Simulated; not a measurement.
# Sb8V4, a composed functional: a self-consistent calculation at fixed positions

Program: an electronic-structure code (development build), plane waves with its own PAW datasets. The cell is a slab in vacuum. It was generated, and needn't be a real material.

## Input

Lengths are in Å, energies in eV and positions fractional. Keys for the starting density, mixing and convergence are left out.

```yaml
crystal:
  lattice:
    - [5.680485, 0.0, 0.0]
    - [2.408661, 4.761725, 0.0]
    - [0.0, 0.0, 17.309782]
  atoms:
    - { symbol: Sb, position: [0.707597, 0.063422, 0.03723] }
    - { symbol: Sb, position: [0.275828, 0.555683, 0.296674] }
    - { symbol: Sb, position: [0.603873, 0.888632, 0.208184] }
    - { symbol: Sb, position: [0.203071, 0.323742, 0.492643] }
    - { symbol: Sb, position: [0.445505, 0.801272, 0.043176] }
    - { symbol: Sb, position: [0.940966, 0.211073, 0.318036] }
    - { symbol: Sb, position: [0.119538, 0.3902, 0.124971] }
    - { symbol: Sb, position: [0.624712, 0.863845, 0.373364] }
    - { symbol: V, position: [0.125392, 0.890515, 0.180073] }
    - { symbol: V, position: [0.675946, 0.323467, 0.438326] }
    - { symbol: V, position: [0.617443, 0.406472, 0.174266] }
    - { symbol: V, position: [0.147942, 0.868813, 0.435801] }
kpoints:
  mp_grid: { grid: [4, 4, 1], shift: [0.0, 0.5, 0.0] }
magnetization:
  spin_polarized: false
scf:
  occupations: { method: fermi_dirac }
  lower_state_search: "off"
hamiltonian:
  pseudopotentials: { kind: paw }
  xc: { exchange: { slater: 0.4, pbe: 0.6 }, correlation: lyp }
basis:
  ecutwfc: 420
```

## Result

- Free energy: -62707.8820 eV per cell, -5225.6568 eV per atom (its zero depends on the PAW datasets)
- Energy extrapolated to zero smearing: -62707.6593 eV per cell
- Valence electrons: 172
- k-points at the start of the run: 8
- Spin: not polarised

Electrons near each atom are the smooth valence density's integral over a sphere (radii in Å: Sb 1.40, V 1.40). The spheres may overlap, only waves up to 11 Å⁻¹ are summed, and the values aren't ionic charges.

| Atom | Electrons |
|---|---|
| Sb 1 | 13.20 |
| Sb 2 | 13.25 |
| Sb 3 | 13.28 |
| Sb 4 | 13.08 |
| Sb 5 | 13.26 |
| Sb 6 | 13.30 |
| Sb 7 | 13.12 |
| Sb 8 | 13.16 |
| V 9 | 12.22 |
| V 10 | 12.06 |
| V 11 | 12.19 |
| V 12 | 12.04 |

Long-wave Fourier components of the smooth valence density, as its integral over the cell times exp(-iG·r), in electrons:

| h k l | d, Å | Re | Im |
|---|---|---|---|
| 0 0 1 | 17.310 | -4.94 | -103 |
| 0 0 2 | 8.655 | 7.37 | -2.92 |
| 0 0 3 | 5.770 | -11.5 | -32.6 |
| 1 0 0 | 5.069 | -9.79 | -3.35 |
| 1 0 1 | 4.865 | -12.9 | 13.5 |
| 1 0 -1 | 4.865 | -14.4 | 5.84 |
| 0 1 0 | 4.762 | 10.7 | -3.22 |
| 1 1 0 | 4.682 | 9.87 | -1.90 |
| 0 1 1 | 4.591 | 12.5 | 8.92 |
| 0 1 -1 | 4.591 | 5.35 | 16.1 |
| 1 1 1 | 4.519 | -6.95 | -10.8 |
| 1 1 -1 | 4.519 | -1.58 | 10.4 |
| 1 0 2 | 4.374 | -10.9 | 1.93 |
| 1 0 -2 | 4.374 | 0.48 | -6.51 |

This state isn't known to be the ground state.
